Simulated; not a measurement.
# Si4Nd2Ru2, a composed functional: a self-consistent calculation at fixed positions

Program: an electronic-structure code (development build), plane waves with its own PAW datasets. The cell matches entry 2020236 of the Crystallography Open Database, at 1.015 times its volume per atom.

## Input

Lengths are in Å, energies in eV and positions fractional. Keys for the starting density, mixing and convergence are left out.

```yaml
crystal:
  lattice:
    - [4.484604, 0.0, 0.0]
    - [0.0, 4.065592, 0.0]
    - [-1.754805, 0.0, 8.095756]
  atoms:
    - { symbol: Si, position: [0.03642, 0.25, 0.09074] }
    - { symbol: Si, position: [0.96358, 0.75, 0.90926] }
    - { symbol: Si, position: [0.66571, 0.25, 0.49133] }
    - { symbol: Si, position: [0.33429, 0.75, 0.50867] }
    - { symbol: Nd, position: [0.41301, 0.25, 0.79904] }
    - { symbol: Nd, position: [0.58699, 0.75, 0.20096] }
    - { symbol: Ru, position: [0.11787, 0.25, 0.38695] }
    - { symbol: Ru, position: [0.88213, 0.75, 0.61305] }
kpoints:
  mp_grid: { grid: [4, 5, 3], shift: [0.0, 0.0, 0.0] }
magnetization:
  spin_polarized: false
scf:
  occupations: { method: fermi_dirac }
  lower_state_search: "off"
hamiltonian:
  pseudopotentials: { kind: paw }
  xc:
    exchange: { pbe: { weight: 1.0, kappa: 0.568, mu: 0.1566 } }
    correlation: pbe
basis:
  ecutwfc: 420
```

## Result

- Free energy: -28675.0076 eV per cell, -3584.3759 eV per atom (its zero depends on the PAW datasets)
- Energy extrapolated to zero smearing: -28674.4218 eV per cell
- Valence electrons: 76
- k-points at the start of the run: 21
- Spin: not polarised

Electrons near each atom are the smooth valence density's integral over a sphere (radii in Å: Si 1.40, Nd 1.40, Ru 1.40). The spheres may overlap, only waves up to 11 Å⁻¹ are summed, and the values aren't ionic charges.

| Atom | Electrons |
|---|---|
| Si 1 | 3.44 |
| Si 2 | 3.44 |
| Si 3 | 4.00 |
| Si 4 | 4.00 |
| Nd 5 | 11.53 |
| Nd 6 | 11.53 |
| Ru 7 | 15.49 |
| Ru 8 | 15.49 |

Long-wave Fourier components of the smooth valence density, as its integral over the cell times exp(-iG·r), in electrons:

| h k l | d, Å | Re | Im |
|---|---|---|---|
| 0 0 1 | 8.096 | -16.1 | 0.00 |
| 1 0 0 | 4.383 | 4.41 | 0.00 |
| 1 0 -1 | 4.250 | -10.9 | 0.00 |
| 0 0 2 | 4.048 | -5.34 | 0.00 |
| 0 1 1 | 3.633 | -1.36 | 0.00 |
| 0 1 -1 | 3.633 | 1.36 | 0.00 |
| 1 0 1 | 3.552 | -14.4 | 0.00 |
| 1 0 -2 | 3.348 | -5.40 | 0.00 |
| 1 1 0 | 2.981 | -18.3 | 0.00 |
| 1 -1 0 | 2.981 | 18.3 | 0.00 |
| 1 1 -1 | 2.938 | 26.0 | 0.00 |
| 1 -1 -1 | 2.938 | -26.0 | 0.00 |
| 0 1 2 | 2.869 | 23.8 | 0.00 |
| 0 1 -2 | 2.869 | -23.8 | 0.00 |

This state isn't known to be the ground state.
